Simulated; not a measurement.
# Co2La2OGe, a composed functional: a self-consistent calculation at fixed positions

Program: an electronic-structure code (development build), plane waves with its own PAW datasets. The cell is a crystal's, with a point defect. It was generated, and needn't be a real material.

## Input

Lengths are in Å, energies in eV and positions fractional. Keys for the starting density, mixing and convergence are left out.

```yaml
crystal:
  lattice:
    - [4.119591, 0.017146, -0.001996]
    - [0.017146, 4.140478, 0.007049]
    - [-0.003344, 0.011811, 6.875447]
  atoms:
    - { symbol: Co, position: [0.005537, 0.015156, 0.000704] }
    - { symbol: Co, position: [0.509184, 0.511433, 0.995201] }
    - { symbol: La, position: [0.002613, 0.4992, 0.335125] }
    - { symbol: La, position: [0.499718, 0.994276, 0.670127] }
    - { symbol: O, position: [0.00725, 0.474609, 0.83536] }
    - { symbol: Ge, position: [0.514282, 0.002998, 0.176565] }
kpoints:
  mp_grid: { grid: [5, 4, 3], shift: [0.5, 0.0, 0.5] }
magnetization:
  spin_polarized: false
scf:
  occupations: { method: fermi_dirac, width: 0.064 }
  lower_state_search: "off"
hamiltonian:
  pseudopotentials: { kind: paw }
  xc: { exchange: { b88: 0.72, rpbe: 0.28 }, correlation: pbe }
total_charge: 1
basis:
  ecutwfc: 420
```

## Result

- Free energy: -27692.2894 eV per cell, -4615.3816 eV per atom (its zero depends on the PAW datasets)
- Energy extrapolated to zero smearing: -27692.2310 eV per cell
- Valence electrons: 75
- k-points at the start of the run: 31
- Spin: not polarised

Electrons near each atom are the smooth valence density's integral over a sphere (radii in Å: Co 1.39, La 1.40, O 0.95, Ge 1.40). The spheres may overlap, only waves up to 11 Å⁻¹ are summed, and the values aren't ionic charges.

| Atom | Electrons |
|---|---|
| Co 1 | 16.49 |
| Co 2 | 16.46 |
| La 3 | 8.26 |
| La 4 | 8.14 |
| O 5 | 5.38 |
| Ge 6 | 13.18 |

Long-wave Fourier components of the smooth valence density, as its integral over the cell times exp(-iG·r), in electrons:

| h k l | d, Å | Re | Im |
|---|---|---|---|
| 0 0 1 | 6.875 | 31.9 | -6.21 |
| 0 1 0 | 4.140 | 6.19 | -1.16 |
| 1 0 0 | 4.120 | -6.08 | 1.00 |
| 0 1 1 | 3.552 | 2.65 | -5.98 |
| 0 1 -1 | 3.542 | 2.12 | 4.32 |
| 1 0 -1 | 3.535 | -3.30 | -3.57 |
| 1 0 1 | 3.532 | -1.38 | 4.91 |
| 0 0 2 | 3.438 | 13.0 | -3.26 |
| 1 1 0 | 2.933 | 3.19 | -2.79 |
| 1 -1 0 | 2.908 | 3.48 | 2.72 |
| 1 1 1 | 2.699 | 22.2 | 1.87 |
| 1 1 -1 | 2.696 | 19.3 | -7.55 |
| 1 -1 -1 | 2.681 | 21.0 | -3.28 |
| 1 -1 1 | 2.675 | 20.6 | 6.27 |

This state isn't known to be the ground state.
